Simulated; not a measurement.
# Cs2ZnCl4, revPBE0: a self-consistent calculation at fixed positions

Program: an electronic-structure code (development build), plane waves with its own PAW datasets. The cell is a known structure type with other elements put in, at an estimated volume. It was generated, and needn't be a real material.

## Input

Lengths are in Å, energies in eV and positions fractional. Keys for the starting density, mixing and convergence are left out.

```yaml
crystal:
  lattice:
    - [0.0, 5.238692, 0.0]
    - [5.238692, 0.0, 0.0]
    - [2.619346, 2.619346, -8.40581]
  atoms:
    - { symbol: Cs, position: [0.357, 0.357, 0.286] }
    - { symbol: Cs, position: [0.643, 0.643, 0.714] }
    - { symbol: Zn, position: [0.0, 0.0, 0.0] }
    - { symbol: Cl, position: [0.149, 0.149, 0.702] }
    - { symbol: Cl, position: [0.851, 0.851, 0.298] }
    - { symbol: Cl, position: [0.5, 0.0, 0.0] }
    - { symbol: Cl, position: [0.0, 0.5, 0.0] }
kpoints:
  mp_grid: { grid: [2, 2, 1], shift: [0, 0, 0] }
magnetization:
  spin_polarized: false
scf:
  occupations: { method: gaussian, width: 0.1424 }
hamiltonian:
  pseudopotentials: { kind: paw }
  xc: revpbe0
basis:
  ecutwfc: 420
```

## Result

The hybrid ran on the mesh above. Its free energy and density were then corrected to a 4×4×2 mesh, by adding the change that a revPBE run showed between the two meshes.

- Free energy: -19023.1069 eV per cell, -2717.5867 eV per atom (its zero depends on the PAW datasets)
- Valence electrons: 58
- k-points at the start of the run: 3
- Spin: not polarised

Electrons near each atom are the smooth valence density's integral over a sphere (radii in Å: Cs 1.40, Zn 1.40, Cl 1.28). The spheres may overlap, only waves up to 11 Å⁻¹ are summed, and the values aren't ionic charges.

| Atom | Electrons |
|---|---|
| Cs 1 | 6.68 |
| Cs 2 | 6.68 |
| Zn 3 | 10.81 |
| Cl 4 | 6.23 |
| Cl 5 | 6.23 |
| Cl 6 | 6.25 |
| Cl 7 | 6.25 |

Long-wave Fourier components of the smooth valence density, as the integral over the cell of the density times exp(-iG·r), in electrons:

| h k l | d, Å | Re | Im |
|---|---|---|---|
| 0 0 1 | 8.406 | 17.0 | 0.00 |
| 0 1 0 | 5.002 | 9.54 | 0.00 |
| 0 1 1 | 5.002 | 9.54 | 0.00 |
| 1 0 0 | 5.002 | 9.54 | 0.00 |
| 1 0 1 | 5.002 | 9.54 | 0.00 |
| 0 0 2 | 4.203 | 2.29 | 0.00 |
| 0 1 2 | 3.827 | 8.35 | 0.00 |
| 0 1 -1 | 3.827 | 8.36 | 0.00 |
| 1 0 2 | 3.827 | 8.35 | 0.00 |
| 1 0 -1 | 3.827 | 8.36 | 0.00 |
| 1 1 1 | 3.704 | 17.7 | 0.00 |
| 1 -1 0 | 3.704 | 17.7 | 0.00 |
| 1 1 0 | 3.390 | -3.68 | 0.00 |
| 1 1 2 | 3.390 | -3.68 | 0.00 |

This state isn't known to be the ground state.
